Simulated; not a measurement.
# WNi2Sn2, r2SCAN with spin-orbit coupling: a self-consistent calculation at fixed positions

Program: an electronic-structure code (development build), plane waves with its own PAW datasets. The cell is a known structure type with other elements put in, then strained and with its atoms displaced. It was generated, and needn't be a real material.

## Input

Lengths are in Å, energies in eV and positions fractional. Keys for the starting density, mixing and convergence are left out.

```yaml
crystal:
  lattice:
    - [0.00126, 4.149388, 0.028088]
    - [3.915798, 0.00126, -0.045512]
    - [2.01082, 2.043053, -4.660781]
  atoms:
    - { symbol: W, position: [0.013945, 0.046196, 0.965736], spin: 1, spin_axis: [0.36749, 0.37338, -0.85179] }
    - { symbol: Ni, position: [0.708658, 0.21546, 0.533159], spin: 2, spin_axis: [0.36749, 0.37338, -0.85179] }
    - { symbol: Ni, position: [0.2121, 0.808505, 0.529115], spin: 2, spin_axis: [0.36749, 0.37338, -0.85179] }
    - { symbol: Sn, position: [0.40285, 0.411902, 0.211052] }
    - { symbol: Sn, position: [0.575963, 0.599258, 0.729601] }
kpoints:
  mp_grid: { grid: [5, 5, 4], shift: [0.0, 0.5, 0.5] }
magnetization:
  noncollinear: true
  spin_orbit: true
scf:
  occupations: { method: fermi_dirac }
hamiltonian:
  pseudopotentials: { kind: paw_fr }
  xc: r2scan
basis:
  ecutwfc: 500
```

## Result

- Free energy: -34110.6409 eV per cell, -6822.1282 eV per atom (its zero depends on the PAW datasets)
- Energy extrapolated to zero smearing: -34110.5961 eV per cell
- Valence electrons: 78
- k-points at the start of the run: 100
- Spin: spinor wavefunctions
- Total spin moment of the cell: about (0.2, 0.2, -0.6) μB

Electrons near each atom are the smooth valence density's integral over a sphere (radii in Å: W 1.40, Ni 1.38, Sn 1.40). The spheres may overlap, only waves up to 11 Å⁻¹ are summed, and the values aren't ionic charges. The spin moments are the program's own, under a smooth weight round each atom that overlaps its neighbours', so an atom can show some of a neighbour's spin and they needn't add up to the total.

| Atom | Electrons | Spin moment (x, y, z), μB |
|---|---|---|
| W 1 | 12.14 | 0.17, 0.17, -0.39 |
| Ni 2 | 18.45 | 0.00, 0.00, -0.01 |
| Ni 3 | 18.37 | 0.00, 0.00, 0.01 |
| Sn 4 | 12.88 | 0.00, 0.00, 0.01 |
| Sn 5 | 13.45 | 0.00, 0.00, 0.01 |

Long-wave Fourier components of the smooth valence density, as its integral over the cell times exp(-iG·r), in electrons:

| h k l | d, Å | Re | Im |
|---|---|---|---|
| 0 0 1 | 4.651 | -19.8 | 8.73 |
| 1 0 0 | 3.809 | -7.83 | -2.03 |
| 1 0 1 | 3.770 | -1.64 | -1.59 |
| 0 1 1 | 3.638 | -10.3 | -0.19 |
| 0 1 0 | 3.579 | 1.33 | -2.64 |
| 1 1 1 | 2.849 | -4.67 | 2.58 |
| 1 -1 0 | 2.846 | -2.09 | -5.24 |
| 1 0 -1 | 2.500 | 12.3 | -2.25 |
| 1 0 2 | 2.467 | 15.2 | 6.39 |
| 0 1 2 | 2.458 | 20.9 | 1.28 |
| 1 -1 -1 | 2.456 | 27.5 | 11.6 |
| 1 1 2 | 2.437 | 24.5 | -6.47 |
| 1 1 0 | 2.421 | 33.4 | 2.13 |
| 0 1 -1 | 2.404 | 3.88 | -4.98 |

This state isn't known to be the ground state.
